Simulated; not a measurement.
# Au2ScNiN2C2S2, PBE: a self-consistent calculation at fixed positions

Program: an electronic-structure code (development build), plane waves with its own PAW datasets. The cell is a stack of two films. It was generated, and needn't be a real material.

## Input

Lengths are in Å, energies in eV and positions fractional. Keys for the starting density, mixing and convergence are left out.

```yaml
crystal:
  lattice:
    - [5.254609, -0.04471, 0.038093]
    - [-0.578837, -3.302366, 0.012254]
    - [0.082403, -0.056904, 11.308411]
  atoms:
    - { symbol: Au, position: [0.313124, 0.520901, 0.25889] }
    - { symbol: Au, position: [0.775736, 0.537699, 0.154344] }
    - { symbol: Sc, position: [0.307437, 0.016208, 0.058096] }
    - { symbol: Ni, position: [0.993532, 0.909696, 0.669837] }
    - { symbol: "N", position: [0.652667, 0.759641, 0.568621] }
    - { symbol: "N", position: [0.303331, 0.09881, 0.760552] }
    - { symbol: C, position: [0.414545, 0.631278, 0.54539] }
    - { symbol: C, position: [0.517923, 0.214649, 0.791669] }
    - { symbol: S, position: [0.139479, 0.498489, 0.51017] }
    - { symbol: S, position: [0.813609, 0.344894, 0.82648] }
kpoints:
  mp_grid: { grid: [4, 5, 2], shift: [0.0, 0.5, 0.0] }
magnetization:
  spin_polarized: false
scf:
  occupations: { method: fermi_dirac }
  lower_state_search: "off"
hamiltonian:
  pseudopotentials: { kind: paw }
  xc: pbe
basis:
  ecutwfc: 420
```

## Result

- Free energy: -37344.2294 eV per cell, -3734.4229 eV per atom (its zero depends on the PAW datasets)
- Energy extrapolated to zero smearing: -37344.1107 eV per cell
- Valence electrons: 97
- k-points at the start of the run: 22
- Spin: not polarised

Electrons near each atom are the smooth valence density's integral over a sphere (radii in Å: Au 1.40, Sc 1.40, Ni 1.38, N 1.02, C 1.06, S 1.32). The spheres may overlap, only waves up to 11 Å⁻¹ are summed, and the values aren't ionic charges.

| Atom | Electrons |
|---|---|
| Au 1 | 17.75 |
| Au 2 | 17.71 |
| Sc 3 | 9.30 |
| Ni 4 | 17.49 |
| N 5 | 5.04 |
| N 6 | 5.31 |
| C 7 | 4.72 |
| C 8 | 4.87 |
| S 9 | 5.94 |
| S 10 | 5.73 |

Long-wave Fourier components of the smooth valence density, as its integral over the cell times exp(-iG·r), in electrons:

| h k l | d, Å | Re | Im |
|---|---|---|---|
| 0 0 1 | 11.307 | 0.70 | -4.72 |
| 0 0 2 | 5.654 | -24.0 | -33.3 |
| 1 0 0 | 5.183 | 4.14 | -7.34 |
| 1 0 1 | 4.740 | -12.3 | 19.5 |
| 1 0 -1 | 4.683 | -1.01 | -9.13 |
| 1 0 2 | 3.851 | 5.22 | -8.97 |
| 1 0 -2 | 3.790 | -12.6 | 13.4 |
| 0 0 3 | 3.769 | -5.70 | 3.07 |
| 0 1 0 | 3.307 | -8.93 | 9.99 |
| 0 1 1 | 3.183 | -0.54 | 22.1 |
| 0 1 -1 | 3.166 | -3.67 | -40.6 |
| 1 0 3 | 3.072 | 15.2 | -19.5 |
| 1 0 -3 | 3.025 | 6.96 | -10.8 |
| 1 -1 0 | 3.022 | 13.3 | -12.8 |

This state isn't known to be the ground state.
